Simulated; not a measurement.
# Be3F6PrB2Co3, PBE: a self-consistent calculation at fixed positions

Program: an electronic-structure code (development build), plane waves with its own PAW datasets. The cell is a stack of two films. It was generated, and needn't be a real material.

## Input

Lengths are in Å, energies in eV and positions fractional. Keys for the starting density, mixing and convergence are left out.

```yaml
crystal:
  lattice:
    - [5.22339, 0.051524, -0.029038]
    - [-2.567074, 4.414859, 0.009688]
    - [-0.04806, -0.009232, 8.535357]
  atoms:
    - { symbol: Be, position: [0.652628, 0.419687, 0.086537] }
    - { symbol: Be, position: [0.172909, 0.917435, 0.280058] }
    - { symbol: Be, position: [0.712136, 0.993907, 0.453088] }
    - { symbol: F, position: [0.586047, 0.711566, 0.018218] }
    - { symbol: F, position: [0.905079, 0.569732, 0.207832] }
    - { symbol: F, position: [0.019047, 0.026795, 0.383499] }
    - { symbol: F, position: [0.454157, 0.842306, 0.334852] }
    - { symbol: F, position: [0.333134, 0.166739, 0.15545] }
    - { symbol: F, position: [0.752759, 0.281922, 0.51484] }
    - { symbol: Pr, position: [0.48228, 0.922174, 0.854069] }
    - { symbol: B, position: [0.821026, 0.594633, 0.832034] }
    - { symbol: B, position: [0.15107, 0.26021, 0.831495] }
    - { symbol: Co, position: [0.985996, 0.887079, 0.646553] }
    - { symbol: Co, position: [0.983946, 0.395698, 0.660905] }
    - { symbol: Co, position: [0.505323, 0.4176, 0.658876] }
kpoints:
  mp_grid: { grid: [4, 4, 2], shift: [0.0, 0.0, 0.5] }
magnetization:
  spin_polarized: false
scf:
  occupations: { method: fermi_dirac }
  lower_state_search: "off"
hamiltonian:
  pseudopotentials: { kind: paw }
  xc: pbe
basis:
  ecutwfc: 420
```

## Result

- Free energy: -27755.3854 eV per cell, -1850.3590 eV per atom (its zero depends on the PAW datasets)
- Energy extrapolated to zero smearing: -27755.1108 eV per cell
- Valence electrons: 118
- k-points at the start of the run: 16
- Spin: not polarised

Electrons near each atom are the smooth valence density's integral over a sphere (radii in Å: Be 1.31, F 0.96, Pr 1.40, B 1.15, Co 1.39). The spheres may overlap, only waves up to 11 Å⁻¹ are summed, and the values aren't ionic charges.

| Atom | Electrons |
|---|---|
| Be 1 | 3.53 |
| Be 2 | 4.62 |
| Be 3 | 4.77 |
| F 4 | 6.80 |
| F 5 | 6.78 |
| F 6 | 6.82 |
| F 7 | 6.77 |
| F 8 | 6.79 |
| F 9 | 6.97 |
| Pr 10 | 10.60 |
| B 11 | 2.62 |
| B 12 | 2.55 |
| Co 13 | 16.77 |
| Co 14 | 18.00 |
| Co 15 | 16.75 |

Long-wave Fourier components of the smooth valence density, as its integral over the cell times exp(-iG·r), in electrons:

| h k l | d, Å | Re | Im |
|---|---|---|---|
| 0 0 1 | 8.535 | -21.0 | 28.9 |
| 1 0 0 | 4.541 | 4.89 | 8.46 |
| 1 -1 0 | 4.463 | 5.64 | -10.1 |
| 0 1 0 | 4.440 | -2.46 | -2.08 |
| 0 0 2 | 4.268 | -18.2 | -28.5 |
| 1 0 -1 | 4.027 | -14.0 | -11.8 |
| 1 0 1 | 3.991 | -24.9 | 0.32 |
| 1 -1 -1 | 3.969 | -0.17 | -0.62 |
| 0 1 -1 | 3.942 | -5.29 | 23.4 |
| 1 -1 1 | 3.941 | -2.82 | 8.13 |
| 0 1 1 | 3.936 | 8.54 | -0.35 |
| 1 0 -2 | 3.127 | -11.8 | 22.4 |
| 1 -1 -2 | 3.098 | 19.4 | 23.0 |
| 1 0 2 | 3.093 | -3.48 | -6.09 |

This state isn't known to be the ground state.
